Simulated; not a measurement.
# NiW2S4, r2SCAN +U: a self-consistent calculation at fixed positions

Program: an electronic-structure code (development build), plane waves with its own PAW datasets. The cell is a known structure type with other elements put in, then strained and with its atoms displaced. It was generated, and needn't be a real material.

## Input

Lengths are in Å, energies in eV and positions fractional. Keys for the starting density, mixing and convergence are left out.

```yaml
crystal:
  lattice:
    - [-0.078616, 3.490311, 0.000191]
    - [6.092006, -0.136166, -0.093053]
    - [-2.981257, 1.812668, -5.948462]
  atoms:
    - { symbol: Ni, position: [0.070237, 0.989305, 0.939474] }
    - { symbol: W, position: [0.316885, 0.701858, 0.489797] }
    - { symbol: W, position: [0.780771, 0.224529, 0.461784] }
    - { symbol: S, position: [0.383687, 0.976797, 0.262129] }
    - { symbol: S, position: [0.606266, 0.008959, 0.743174] }
    - { symbol: S, position: [0.87612, 0.470496, 0.282601] }
    - { symbol: S, position: [0.150082, 0.572878, 0.745287] }
kpoints:
  mp_grid: { grid: [5, 4, 3], shift: [0.5, 0.5, 0.5] }
magnetization:
  spin_polarized: true
scf:
  occupations: { method: fermi_dirac, width: 0.1482 }
hamiltonian:
  pseudopotentials: { kind: paw }
  xc: r2scan
  hubbard:
    projectors: all-electron-ortho-atomic
    sites:
      - { species: Ni, l: d, u_eff: 5.44 }
      - { species: W, l: d, u_eff: 3.06 }
total_charge: 2
basis:
  ecutwfc: 500
```

## Result

- Free energy: -30277.8175 eV per cell, -4325.4025 eV per atom (its zero depends on the PAW datasets)
- Energy extrapolated to zero smearing: -30277.7620 eV per cell
- Valence electrons: 68
- k-points at the start of the run: 30
- Spin: collinear
- Total spin moment of the cell: about 2.0 μB

Electrons near each atom are the smooth valence density's integral over a sphere (radii in Å: Ni 1.38, W 1.40, S 1.32). The spheres may overlap, only waves up to 11 Å⁻¹ are summed, and the values aren't ionic charges. The spin moments are the program's own, from other spheres that don't overlap.

| Atom | Electrons | Spin moment, μB |
|---|---|---|
| Ni 1 | 17.45 | -1.49 |
| W 2 | 12.59 | 0.81 |
| W 3 | 12.32 | 1.40 |
| S 4 | 5.50 | -0.07 |
| S 5 | 5.64 | -0.05 |
| S 6 | 5.70 | -0.04 |
| S 7 | 5.49 | -0.10 |

Long-wave Fourier components of the smooth valence density, as its integral over the cell times exp(-iG·r), in electrons:

| h k l | d, Å | Re | Im |
|---|---|---|---|
| 0 0 1 | 5.993 | -9.10 | 2.76 |
| 0 1 0 | 5.499 | 15.1 | 2.33 |
| 0 1 -1 | 5.356 | 21.2 | -4.96 |
| 0 1 1 | 3.391 | 11.4 | 6.39 |
| 1 0 1 | 3.350 | 17.7 | -2.19 |
| 1 0 0 | 3.348 | 10.1 | -5.91 |
| 0 1 -2 | 3.291 | 5.66 | -8.98 |
| 1 -1 1 | 3.086 | 21.8 | -7.06 |
| 0 2 -1 | 3.042 | 21.8 | 1.80 |
| 0 0 2 | 2.996 | 13.2 | 14.8 |
| 1 1 0 | 2.969 | 21.3 | -5.88 |
| 1 -1 0 | 2.761 | -7.29 | 0.09 |
| 0 2 0 | 2.749 | 8.92 | -4.78 |
| 1 -1 2 | 2.726 | 8.72 | 5.40 |

This state isn't known to be the ground state.
